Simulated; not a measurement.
# Ag2I2, PBE: a self-consistent calculation at fixed positions

Program: an electronic-structure code (development build), plane waves with its own PAW datasets. The cell is a known structure type with other elements put in, at an estimated volume. It was generated, and needn't be a real material.

## Input

Lengths are in Å, energies in eV and positions fractional. Keys for the starting density, mixing and convergence are left out.

```yaml
crystal:
  lattice:
    - [4.310388, 0.0, 0.0]
    - [2.155194, -6.093021, 0.0]
    - [0.0, 0.0, -4.942327]
  atoms:
    - { symbol: Ag, position: [0.392, 0.216, 0.75] }
    - { symbol: Ag, position: [0.608, 0.784, 0.25] }
    - { symbol: I, position: [0.133, 0.734, 0.75] }
    - { symbol: I, position: [0.867, 0.266, 0.25] }
kpoints:
  mp_grid: { grid: [5, 3, 4], shift: [0.5, 0.5, 0.0] }
magnetization:
  spin_polarized: false
scf:
  occupations: { method: fermi_dirac }
  lower_state_search: "off"
hamiltonian:
  pseudopotentials: { kind: paw }
  xc: pbe
basis:
  ecutwfc: 420
```

## Result

- Free energy: -30207.0118 eV per cell, -7551.7529 eV per atom (its zero depends on the PAW datasets)
- Energy extrapolated to zero smearing: -30207.0113 eV per cell
- Valence electrons: 72
- k-points at the start of the run: 24
- Spin: not polarised

Electrons near each atom are the smooth valence density's integral over a sphere (radii in Å: Ag 1.40, I 1.40). The spheres may overlap, only waves up to 11 Å⁻¹ are summed, and the values aren't ionic charges.

| Atom | Electrons |
|---|---|
| Ag 1 | 17.74 |
| Ag 2 | 17.74 |
| I 3 | 15.01 |
| I 4 | 15.01 |

Long-wave Fourier components of the smooth valence density, as its integral over the cell times exp(-iG·r), in electrons:

| h k l | d, Å | Re | Im |
|---|---|---|---|
| 0 1 0 | 6.093 | 4.20 | 0.00 |
| 1 0 0 | 4.064 | -6.49 | 0.00 |
| 1 1 0 | 4.064 | -6.49 | 0.00 |
| 0 1 1 | 3.838 | 4.40 | 0.00 |
| 0 1 -1 | 3.838 | -4.40 | 0.00 |
| 1 0 1 | 3.139 | 31.9 | 0.00 |
| 1 0 -1 | 3.139 | -31.9 | 0.00 |
| 1 1 1 | 3.139 | -31.9 | 0.00 |
| 1 1 -1 | 3.139 | 31.9 | 0.00 |
| 0 2 0 | 3.046 | -43.3 | 0.00 |
| 1 2 0 | 2.956 | -4.78 | 0.00 |
| 1 -1 0 | 2.956 | -4.78 | 0.00 |
| 0 2 1 | 2.593 | 12.8 | 0.00 |
| 0 2 -1 | 2.593 | -12.8 | 0.00 |

This state isn't known to be the ground state.
